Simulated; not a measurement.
# BrBi2O4Yb, r2SCAN: a self-consistent calculation at fixed positions

Program: an electronic-structure code (development build), plane waves with its own PAW datasets. The cell is disordered. It was generated, and needn't be a real material.

## Input

Lengths are in Å, energies in eV and positions fractional. Keys for the starting density, mixing and convergence are left out.

```yaml
crystal:
  lattice:
    - [5.616493, 0.867529, 0.394567]
    - [-0.808757, 5.944692, -0.078639]
    - [0.792885, 0.404087, 4.469306]
  atoms:
    - { symbol: Br, position: [0.169501, 0.465017, 0.640036] }
    - { symbol: Bi, position: [0.778305, 0.165723, 0.631837] }
    - { symbol: Bi, position: [0.668549, 0.664741, 0.706685] }
    - { symbol: O, position: [0.529021, 0.348537, 0.099386] }
    - { symbol: O, position: [0.330644, 0.139191, 0.405867] }
    - { symbol: O, position: [0.813774, 0.468087, 0.213376] }
    - { symbol: O, position: [0.474088, 0.64592, 0.269034] }
    - { symbol: Yb, position: [0.112141, 0.87653, 0.059769] }
kpoints:
  mp_grid: { grid: [3, 3, 4], shift: [0.5, 0.5, 0.0] }
magnetization:
  spin_polarized: false
scf:
  occupations: { method: fermi_dirac }
  lower_state_search: standard
hamiltonian:
  pseudopotentials: { kind: paw }
  xc: r2scan
basis:
  ecutwfc: 500
```

## Result

- Free energy: -43682.3771 eV per cell, -5460.2971 eV per atom (its zero depends on the PAW datasets)
- Energy extrapolated to zero smearing: -43682.2444 eV per cell
- Valence electrons: 85
- k-points at the start of the run: 19
- Spin: not polarised

Electrons near each atom are the smooth valence density's integral over a sphere (radii in Å: Br 1.40, Bi 1.40, O 0.95, Yb 1.40). The spheres may overlap, only waves up to 11 Å⁻¹ are summed, and the values aren't ionic charges.

| Atom | Electrons |
|---|---|
| Br 1 | 6.06 |
| Bi 2 | 12.69 |
| Bi 3 | 12.68 |
| O 4 | 5.32 |
| O 5 | 5.37 |
| O 6 | 5.42 |
| O 7 | 5.45 |
| Yb 8 | 21.85 |

Long-wave Fourier components of the smooth valence density, as the integral over the cell of the density times exp(-iG·r), in electrons:

| h k l | d, Å | Re | Im |
|---|---|---|---|
| 0 1 0 | 5.992 | 1.09 | 8.05 |
| 1 0 0 | 5.511 | 3.32 | 4.36 |
| 0 0 1 | 4.404 | 5.49 | -1.86 |
| 1 1 0 | 4.065 | 21.7 | -6.71 |
| 1 -1 0 | 4.048 | 6.27 | -17.4 |
| 1 0 1 | 3.963 | -4.31 | -12.1 |
| 0 1 1 | 3.634 | 8.65 | 13.5 |
| 0 1 -1 | 3.469 | 4.49 | 15.5 |
| 1 1 1 | 3.379 | 16.3 | -5.76 |
| 1 -1 1 | 3.236 | -13.5 | -21.9 |
| 1 0 -1 | 3.082 | 23.3 | -11.0 |
| 0 2 0 | 2.996 | -3.98 | 1.23 |
| 1 -1 -1 | 2.777 | 17.7 | -20.6 |
| 2 0 0 | 2.756 | -6.44 | -14.6 |

This state isn't known to be the ground state.
